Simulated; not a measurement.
# Ga2H2Sr, a composed functional: a self-consistent calculation at fixed positions

Program: an electronic-structure code (development build), plane waves with its own PAW datasets. The cell is strained, with displaced atoms. It was generated, and needn't be a real material.

## Input

Lengths are in Å, energies in eV and positions fractional. Keys for the starting density, mixing and convergence are left out.

```yaml
crystal:
  lattice:
    - [2.134028, 3.896786, 0.069723]
    - [-2.186413, 3.927031, -0.031839]
    - [0.108632, 0.023395, 4.685382]
  atoms:
    - { symbol: Ga, position: [0.314927, 0.349669, 0.487051] }
    - { symbol: Ga, position: [0.667213, 0.690736, 0.513844] }
    - { symbol: H, position: [0.33417, 0.336532, 0.099206] }
    - { symbol: H, position: [0.666686, 0.625883, 0.89146] }
    - { symbol: Sr, position: [0.984782, 0.989541, 0.017098] }
kpoints:
  mp_grid: { grid: [5, 5, 4], shift: [0.0, 0.5, 0.5] }
magnetization:
  spin_polarized: false
scf:
  occupations: { method: fermi_dirac }
  lower_state_search: "off"
hamiltonian:
  pseudopotentials: { kind: paw }
  xc:
    exchange: { pbe: { weight: 1.0, kappa: 1.187, mu: 0.1548 } }
    correlation: pbesol
basis:
  ecutwfc: 420
```

## Result

- Free energy: -11068.6671 eV per cell, -2213.7334 eV per atom (its zero depends on the PAW datasets)
- Energy extrapolated to zero smearing: -11068.6625 eV per cell
- Valence electrons: 38
- k-points at the start of the run: 50
- Spin: not polarised

Electrons near each atom are the smooth valence density's integral over a sphere (radii in Å: Ga 1.40, H 0.66, Sr 1.40). The spheres may overlap, only waves up to 11 Å⁻¹ are summed, and the values aren't ionic charges.

| Atom | Electrons |
|---|---|
| Ga 1 | 12.17 |
| Ga 2 | 12.18 |
| H 3 | 0.64 |
| H 4 | 0.64 |
| Sr 5 | 8.03 |

Long-wave Fourier components of the smooth valence density, as its integral over the cell times exp(-iG·r), in electrons:

| h k l | d, Å | Re | Im |
|---|---|---|---|
| 0 0 1 | 4.681 | -13.7 | -0.65 |
| 1 1 0 | 3.912 | -6.43 | 1.74 |
| 0 1 0 | 3.802 | -4.86 | 1.51 |
| 1 0 0 | 3.757 | -4.13 | 0.05 |
| 1 1 1 | 3.017 | 16.6 | -0.56 |
| 0 1 -1 | 3.005 | 14.5 | -0.46 |
| 1 0 1 | 2.998 | 10.0 | 0.27 |
| 1 1 -1 | 2.986 | 12.2 | 0.51 |
| 0 1 1 | 2.900 | 10.2 | -1.31 |
| 1 0 -1 | 2.867 | 13.6 | 1.41 |
| 0 0 2 | 2.341 | 18.9 | -0.75 |
| 1 2 0 | 2.246 | 18.6 | -2.04 |
| 2 1 0 | 2.218 | 18.5 | 0.63 |
| 1 -1 0 | 2.158 | 18.0 | 2.60 |

This state isn't known to be the ground state.
